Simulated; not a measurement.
# InTiSi, a composed functional: a self-consistent calculation at fixed positions

Program: an electronic-structure code (development build), plane waves with its own PAW datasets. The cell is a known structure type with other elements put in, then strained and with its atoms displaced. It was generated, and needn't be a real material.

## Input

Lengths are in Å, energies in eV and positions fractional. Keys for the starting density, mixing and convergence are left out.

```yaml
crystal:
  lattice:
    - [-0.006131, 3.074958, 3.153327]
    - [3.068592, 0.070875, 3.076321]
    - [3.057136, 2.986497, 0.08233]
  atoms:
    - { symbol: In, position: [0.963123, 0.01355, 0.052371] }
    - { symbol: Ti, position: [0.153226, 0.254644, 0.320162] }
    - { symbol: Si, position: [0.51218, 0.510414, 0.559359] }
kpoints:
  mp_grid: { grid: [5, 5, 5], shift: [0.0, 0.0, 0.5] }
magnetization:
  spin_polarized: false
scf:
  occupations: { method: fermi_dirac }
  lower_state_search: "off"
hamiltonian:
  pseudopotentials: { kind: paw }
  xc: { exchange: { rpw86: 0.67, b88: 0.33 }, correlation: lda }
basis:
  ecutwfc: 420
```

## Result

- Free energy: -8887.8931 eV per cell, -2962.6310 eV per atom (its zero depends on the PAW datasets)
- Energy extrapolated to zero smearing: -8887.8496 eV per cell
- Valence electrons: 29
- k-points at the start of the run: 63
- Spin: not polarised

Electrons near each atom are the smooth valence density's integral over a sphere (radii in Å: In 1.40, Ti 1.40, Si 1.40). The spheres may overlap, only waves up to 11 Å⁻¹ are summed, and the values aren't ionic charges.

| Atom | Electrons |
|---|---|
| In 1 | 11.81 |
| Ti 2 | 11.32 |
| Si 3 | 3.51 |

Long-wave Fourier components of the smooth valence density, as its integral over the cell times exp(-iG·r), in electrons:

| h k l | d, Å | Re | Im |
|---|---|---|---|
| 1 0 0 | 3.581 | 11.6 | -4.67 |
| 1 1 1 | 3.571 | 5.85 | 7.53 |
| 0 1 0 | 3.461 | 6.63 | -8.79 |
| 0 0 1 | 3.444 | 3.04 | -9.52 |
| 1 1 0 | 3.070 | 2.60 | -3.26 |
| 0 1 1 | 3.066 | 1.51 | -0.22 |
| 1 0 1 | 2.992 | 1.28 | -2.55 |
| 2 1 1 | 2.201 | 9.63 | 3.83 |
| 1 2 1 | 2.172 | 10.7 | -0.95 |
| 1 0 -1 | 2.167 | 7.27 | 7.44 |
| 1 -1 0 | 2.148 | 9.31 | 4.74 |
| 1 1 2 | 2.135 | 9.73 | -4.29 |
| 0 1 -1 | 2.089 | 9.74 | 3.32 |
| 2 1 0 | 1.875 | -0.06 | 3.25 |

This state isn't known to be the ground state.
